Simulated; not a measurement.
# Zr3HfCo2, r2SCAN: a self-consistent calculation at fixed positions

Program: an electronic-structure code (development build), plane waves with its own PAW datasets. The cell is a crystal's, with a point defect. It was generated, and needn't be a real material.

## Input

Lengths are in Å, energies in eV and positions fractional. Keys for the starting density, mixing and convergence are left out.

```yaml
crystal:
  lattice:
    - [-3.19394, 3.253869, 2.744199]
    - [3.180865, -3.224859, 2.695662]
    - [3.179433, 3.210352, -2.710741]
  atoms:
    - { symbol: Zr, position: [0.688336, 0.17748, 0.842506] }
    - { symbol: Zr, position: [0.163599, 0.328757, 0.501223] }
    - { symbol: Hf, position: [0.335162, 0.821615, 0.149342] }
    - { symbol: Zr, position: [0.846673, 0.689011, 0.50888] }
    - { symbol: Co, position: [0.258997, 0.259497, 0.004158] }
    - { symbol: Co, position: [0.724318, 0.737982, 0.993713] }
kpoints:
  mp_grid: { grid: [4, 5, 4], shift: [0.5, 0.0, 0.0] }
magnetization:
  spin_polarized: false
scf:
  occupations: { method: fermi_dirac }
  lower_state_search: "off"
hamiltonian:
  pseudopotentials: { kind: paw }
  xc: r2scan
basis:
  ecutwfc: 500
```

## Result

- Free energy: -38582.1836 eV per cell, -6430.3639 eV per atom (its zero depends on the PAW datasets)
- Energy extrapolated to zero smearing: -38582.0641 eV per cell
- Valence electrons: 96
- k-points at the start of the run: 40
- Spin: not polarised

Electrons near each atom are the smooth valence density's integral over a sphere (radii in Å: Zr 1.40, Hf 1.40, Co 1.39). The spheres may overlap, only waves up to 11 Å⁻¹ are summed, and the values aren't ionic charges.

| Atom | Electrons |
|---|---|
| Zr 1 | 10.05 |
| Zr 2 | 10.06 |
| Hf 3 | 24.00 |
| Zr 4 | 10.05 |
| Co 5 | 16.94 |
| Co 6 | 16.95 |

Long-wave Fourier components of the smooth valence density, as its integral over the cell times exp(-iG·r), in electrons:

| h k l | d, Å | Re | Im |
|---|---|---|---|
| 1 -1 0 | 4.544 | 8.77 | 3.96 |
| 0 0 1 | 4.523 | 29.9 | -9.34 |
| 1 0 0 | 4.184 | -7.97 | -10.8 |
| 1 0 -1 | 4.144 | 2.02 | -12.5 |
| 0 1 -1 | 4.141 | -7.60 | 11.1 |
| 0 1 0 | 4.124 | 3.72 | 11.7 |
| 1 -1 1 | 3.232 | 6.28 | 11.8 |
| 1 -1 -1 | 3.180 | 4.18 | -7.47 |
| 1 1 -1 | 2.720 | 7.89 | -3.39 |
| 2 -1 0 | 2.562 | 16.6 | 7.61 |
| 1 0 1 | 2.550 | -28.6 | -0.44 |
| 2 -1 -1 | 2.540 | -19.8 | 10.4 |
| 1 -2 1 | 2.538 | 20.0 | 9.10 |
| 0 1 -2 | 2.535 | -24.3 | 1.93 |

This state isn't known to be the ground state.
